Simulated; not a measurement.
# I4Nb4Ir4, PBE: a self-consistent calculation at fixed positions

Program: an electronic-structure code (development build), plane waves with its own PAW datasets. The cell is a known structure type with other elements put in, then strained and with its atoms displaced. It was generated, and needn't be a real material.

## Input

Lengths are in Å, energies in eV and positions fractional. Keys for the starting density, mixing and convergence are left out.

```yaml
crystal:
  lattice:
    - [7.428167, -0.013827, -0.029313]
    - [-0.008182, 4.321996, -0.01001]
    - [-0.033264, -0.019195, 8.399866]
  atoms:
    - { symbol: I, position: [0.753725, 0.170124, 0.358619] }
    - { symbol: I, position: [0.706161, 0.757523, 0.899763] }
    - { symbol: I, position: [0.205459, 0.2608, 0.094586] }
    - { symbol: I, position: [0.32679, 0.816047, 0.64059] }
    - { symbol: Nb, position: [0.959716, 0.230743, 0.667734] }
    - { symbol: Nb, position: [0.511878, 0.783303, 0.203281] }
    - { symbol: Nb, position: [0.479449, 0.219697, 0.828624] }
    - { symbol: Nb, position: [0.015805, 0.792844, 0.341559] }
    - { symbol: Ir, position: [0.352039, 0.354959, 0.459515] }
    - { symbol: Ir, position: [0.179059, 0.81196, 0.920784] }
    - { symbol: Ir, position: [0.860547, 0.312729, 0.065996] }
    - { symbol: Ir, position: [0.643185, 0.709688, 0.55692] }
kpoints:
  mp_grid: { grid: [3, 4, 2], shift: [0.5, 0.0, 0.0] }
magnetization:
  spin_polarized: false
scf:
  occupations: { method: fermi_dirac }
  lower_state_search: "off"
hamiltonian:
  pseudopotentials: { kind: paw }
  xc: pbe
basis:
  ecutwfc: 420
```

## Result

- Free energy: -95986.9269 eV per cell, -7998.9106 eV per atom (its zero depends on the PAW datasets)
- Energy extrapolated to zero smearing: -95986.6686 eV per cell
- Valence electrons: 188
- k-points at the start of the run: 14
- Spin: not polarised

Electrons near each atom are the smooth valence density's integral over a sphere (radii in Å: I 1.40, Nb 1.40, Ir 1.40). The spheres may overlap, only waves up to 11 Å⁻¹ are summed, and the values aren't ionic charges.

| Atom | Electrons |
|---|---|
| I 1 | 15.29 |
| I 2 | 15.20 |
| I 3 | 15.26 |
| I 4 | 15.42 |
| Nb 5 | 10.86 |
| Nb 6 | 11.03 |
| Nb 7 | 11.29 |
| Nb 8 | 11.07 |
| Ir 9 | 15.85 |
| Ir 10 | 16.00 |
| Ir 11 | 15.91 |
| Ir 12 | 15.94 |

Long-wave Fourier components of the smooth valence density, as its integral over the cell times exp(-iG·r), in electrons:

| h k l | d, Å | Re | Im |
|---|---|---|---|
| 0 0 1 | 8.400 | 0.80 | 2.60 |
| 1 0 0 | 7.428 | -9.30 | 0.55 |
| 1 0 -1 | 5.586 | 8.49 | 7.60 |
| 1 0 1 | 5.543 | 23.8 | -13.7 |
| 0 1 0 | 4.322 | 7.08 | 2.57 |
| 0 0 2 | 4.200 | 19.4 | 2.57 |
| 0 1 -1 | 3.850 | 19.9 | -8.24 |
| 0 1 1 | 3.836 | -14.9 | -0.76 |
| 1 -1 0 | 3.742 | 2.49 | 14.1 |
| 1 1 0 | 3.729 | 2.89 | -16.8 |
| 2 0 0 | 3.714 | -22.5 | 3.39 |
| 1 0 -2 | 3.668 | 13.8 | -0.69 |
| 1 0 2 | 3.644 | -11.0 | -4.77 |
| 1 1 -1 | 3.419 | -20.4 | -10.5 |

This state isn't known to be the ground state.
